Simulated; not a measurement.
# Nb2P2S2, a composed functional: a self-consistent calculation at fixed positions

Program: an electronic-structure code (development build), plane waves with its own PAW datasets. The cell is strained, with displaced atoms. It was generated, and needn't be a real material.

## Input

Lengths are in Å, energies in eV and positions fractional. Keys for the starting density, mixing and convergence are left out.

```yaml
crystal:
  lattice:
    - [0.001402, 0.004499, 4.740986]
    - [3.460137, -0.000505, 0.00102]
    - [1.728494, 5.969578, -2.364327]
  atoms:
    - { symbol: Nb, position: [0.621505, 0.863942, 0.242645] }
    - { symbol: Nb, position: [0.353874, 0.117895, 0.7532] }
    - { symbol: P, position: [0.23701, 0.470693, 0.995282] }
    - { symbol: P, position: [0.752817, 0.469343, 0.003665] }
    - { symbol: S, position: [0.206399, 0.773435, 0.427829] }
    - { symbol: S, position: [0.781546, 0.214068, 0.576456] }
kpoints:
  mp_grid: { grid: [4, 5, 3], shift: [0.0, 0.0, 0.5] }
magnetization:
  spin_polarized: false
scf:
  occupations: { method: fermi_dirac }
  lower_state_search: "off"
hamiltonian:
  pseudopotentials: { kind: paw }
  xc: { exchange: r2scan, correlation: pbesol }
basis:
  ecutwfc: 500
```

## Result

- Free energy: -12487.8286 eV per cell, -2081.3048 eV per atom (its zero depends on the PAW datasets)
- Energy extrapolated to zero smearing: -12487.7864 eV per cell
- Valence electrons: 48
- k-points at the start of the run: 31
- Spin: not polarised

Electrons near each atom are the smooth valence density's integral over a sphere (radii in Å: Nb 1.40, P 1.39, S 1.32). The spheres may overlap, only waves up to 11 Å⁻¹ are summed, and the values aren't ionic charges.

| Atom | Electrons |
|---|---|
| Nb 1 | 11.39 |
| Nb 2 | 11.42 |
| P 3 | 5.00 |
| P 4 | 4.94 |
| S 5 | 5.51 |
| S 6 | 5.51 |

Long-wave Fourier components of the smooth valence density, as its integral over the cell times exp(-iG·r), in electrons:

| h k l | d, Å | Re | Im |
|---|---|---|---|
| 0 0 1 | 5.972 | -0.28 | 0.15 |
| 1 0 0 | 4.409 | -10.2 | -0.88 |
| 1 0 -1 | 4.404 | -12.3 | -0.82 |
| 0 1 0 | 3.324 | 7.33 | -0.19 |
| 0 1 1 | 3.323 | 8.50 | -0.03 |
| 1 0 1 | 3.052 | 6.46 | 0.81 |
| 1 0 -2 | 3.046 | 4.69 | 0.19 |
| 0 0 2 | 2.986 | -6.63 | -0.42 |
| 1 1 0 | 2.796 | -7.78 | -1.31 |
| 1 -1 -1 | 2.794 | -7.76 | -0.05 |
| 0 1 -1 | 2.612 | -12.6 | -0.93 |
| 0 1 2 | 2.611 | -12.3 | -1.12 |
| 1 1 1 | 2.533 | -3.28 | -0.20 |
| 1 -1 0 | 2.532 | -2.74 | 0.02 |

This state isn't known to be the ground state.
